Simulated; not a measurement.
# SeIr, HSE06: a self-consistent calculation at fixed positions

Program: an electronic-structure code (development build), plane waves with its own PAW datasets. The cell is a known structure type with other elements put in, at an estimated volume. It was generated, and needn't be a real material.

## Input

Lengths are in Å, energies in eV and positions fractional. Keys for the starting density, mixing and convergence are left out.

```yaml
crystal:
  lattice:
    - [0.0, 2.644871, 2.644871]
    - [2.644871, 0.0, 2.644871]
    - [2.644871, 2.644871, 0.0]
  atoms:
    - { symbol: Se, position: [0.5, 0.5, 0.5], spin: 0.0 }
    - { symbol: Ir, position: [0.0, 0.0, 0.0], spin: 1.0 }
kpoints:
  mp_grid: { grid: [4, 4, 4], shift: [0, 0, 0] }
magnetization:
  spin_polarized: true
scf:
  occupations: { method: fermi_dirac, width: 0.0315 }
hamiltonian:
  pseudopotentials: { kind: paw }
  xc: hse06
basis:
  ecutwfc: 420
```

## Result

The hybrid ran on the mesh above. Its free energy and density were then corrected to a 6×6×6 mesh, by adding the change that a PBE run showed between the two meshes.

- Free energy: -17406.6286 eV per cell, -8703.3143 eV per atom (its zero depends on the PAW datasets)
- Valence electrons: 33
- Spin: collinear
- Total spin moment of the cell: about 0.1 μB

Electrons near each atom are the smooth valence density's integral over a sphere (radii in Å: Se 1.40, Ir 1.40). The spheres may overlap, only waves up to 11 Å⁻¹ are summed, and the values aren't ionic charges. The spin moments are the program's own, from other spheres that don't overlap.

| Atom | Electrons | Spin moment, μB |
|---|---|---|
| Se 1 | 15.18 | -0.01 |
| Ir 2 | 15.85 | 0.10 |

Long-wave Fourier components of the smooth valence density, as its integral over the cell times exp(-iG·r), in electrons:

| h k l | d, Å | Re | Im |
|---|---|---|---|
| 0 0 1 | 3.054 | -0.78 | 0.00 |
| 0 1 0 | 3.054 | -0.78 | 0.00 |
| 1 0 0 | 3.054 | -0.78 | 0.00 |
| 1 1 1 | 3.054 | -0.78 | 0.00 |
| 0 1 1 | 2.645 | 18.5 | 0.00 |
| 1 0 1 | 2.645 | 18.5 | 0.00 |
| 1 1 0 | 2.645 | 18.5 | 0.00 |
| 0 1 -1 | 1.870 | 12.3 | 0.00 |
| 1 0 -1 | 1.870 | 12.3 | 0.00 |
| 1 1 2 | 1.870 | 12.3 | 0.00 |
| 1 2 1 | 1.870 | 12.3 | 0.00 |
| 1 -1 0 | 1.870 | 12.3 | 0.00 |
| 2 1 1 | 1.870 | 12.3 | 0.00 |
| 0 1 2 | 1.595 | -2.63 | 0.00 |

This state isn't known to be the ground state.
